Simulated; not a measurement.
# Fe2C2O6, r2SCAN: a self-consistent calculation at fixed positions

Program: an electronic-structure code (development build), plane waves with its own PAW datasets. The cell matches entry 9015606 of the Crystallography Open Database, at 1.026 times its volume per atom.

## Input

Lengths are in Å, energies in eV and positions fractional. Keys for the starting density, mixing and convergence are left out.

```yaml
crystal:
  lattice:
    - [2.19644265, 1.26811654, 4.23317794]
    - [-2.19644265, 1.26811654, 4.23317794]
    - [0.0, -2.53623308, 4.23317794]
  atoms:
    - { symbol: Fe, position: [0.0, 0.0, 0.0] }
    - { symbol: Fe, position: [0.5, 0.5, 0.5] }
    - { symbol: C, position: [0.25, 0.25, 0.25] }
    - { symbol: C, position: [0.75, 0.75, 0.75] }
    - { symbol: O, position: [0.539, 0.961, 0.25] }
    - { symbol: O, position: [0.25, 0.539, 0.961] }
    - { symbol: O, position: [0.961, 0.25, 0.539] }
    - { symbol: O, position: [0.461, 0.039, 0.75] }
    - { symbol: O, position: [0.75, 0.461, 0.039] }
    - { symbol: O, position: [0.039, 0.75, 0.461] }
kpoints:
  mp_grid: { grid: [5, 5, 5], shift: [0.5, 0.5, 0.5] }
magnetization:
  spin_polarized: false
scf:
  occupations: { method: fermi_dirac }
  lower_state_search: "off"
hamiltonian:
  pseudopotentials: { kind: paw }
  xc: r2scan
basis:
  ecutwfc: 500
```

## Result

- Free energy: -12882.0714 eV per cell, -1288.2071 eV per atom (its zero depends on the PAW datasets)
- Energy extrapolated to zero smearing: -12882.0711 eV per cell
- Valence electrons: 76
- k-points at the start of the run: 19
- Spin: not polarised

Electrons near each atom are the smooth valence density's integral over a sphere (radii in Å: Fe 1.40, C 1.06, O 0.95). The spheres may overlap, only waves up to 11 Å⁻¹ are summed, and the values aren't ionic charges.

| Atom | Electrons |
|---|---|
| Fe 1 | 17.26 |
| Fe 2 | 17.26 |
| C 3 | 6.20 |
| C 4 | 6.20 |
| O 5 | 6.14 |
| O 6 | 6.14 |
| O 7 | 6.14 |
| O 8 | 6.14 |
| O 9 | 6.14 |
| O 10 | 6.14 |

Long-wave Fourier components of the smooth valence density, as its integral over the cell times exp(-iG·r), in electrons:

| h k l | d, Å | Re | Im |
|---|---|---|---|
| 1 1 0 | 3.264 | 14.7 | 0.00 |
| 0 1 1 | 3.264 | 14.7 | 0.00 |
| 1 0 1 | 3.264 | 14.7 | 0.00 |
| 1 1 2 | 2.438 | 27.0 | 0.00 |
| 1 2 1 | 2.438 | 27.0 | 0.00 |
| 2 1 1 | 2.438 | 27.0 | 0.00 |
| 0 1 -1 | 2.196 | 11.7 | 0.00 |
| 1 0 -1 | 2.196 | 11.7 | 0.00 |
| 1 -1 0 | 2.196 | 11.7 | 0.00 |
| 2 2 2 | 2.117 | -4.27 | 0.00 |
| 1 2 0 | 1.950 | -14.2 | 0.00 |
| 2 1 0 | 1.950 | 14.2 | 0.00 |
| 0 1 2 | 1.950 | -14.2 | 0.00 |
| 0 2 1 | 1.950 | 14.2 | 0.00 |

This state isn't known to be the ground state.
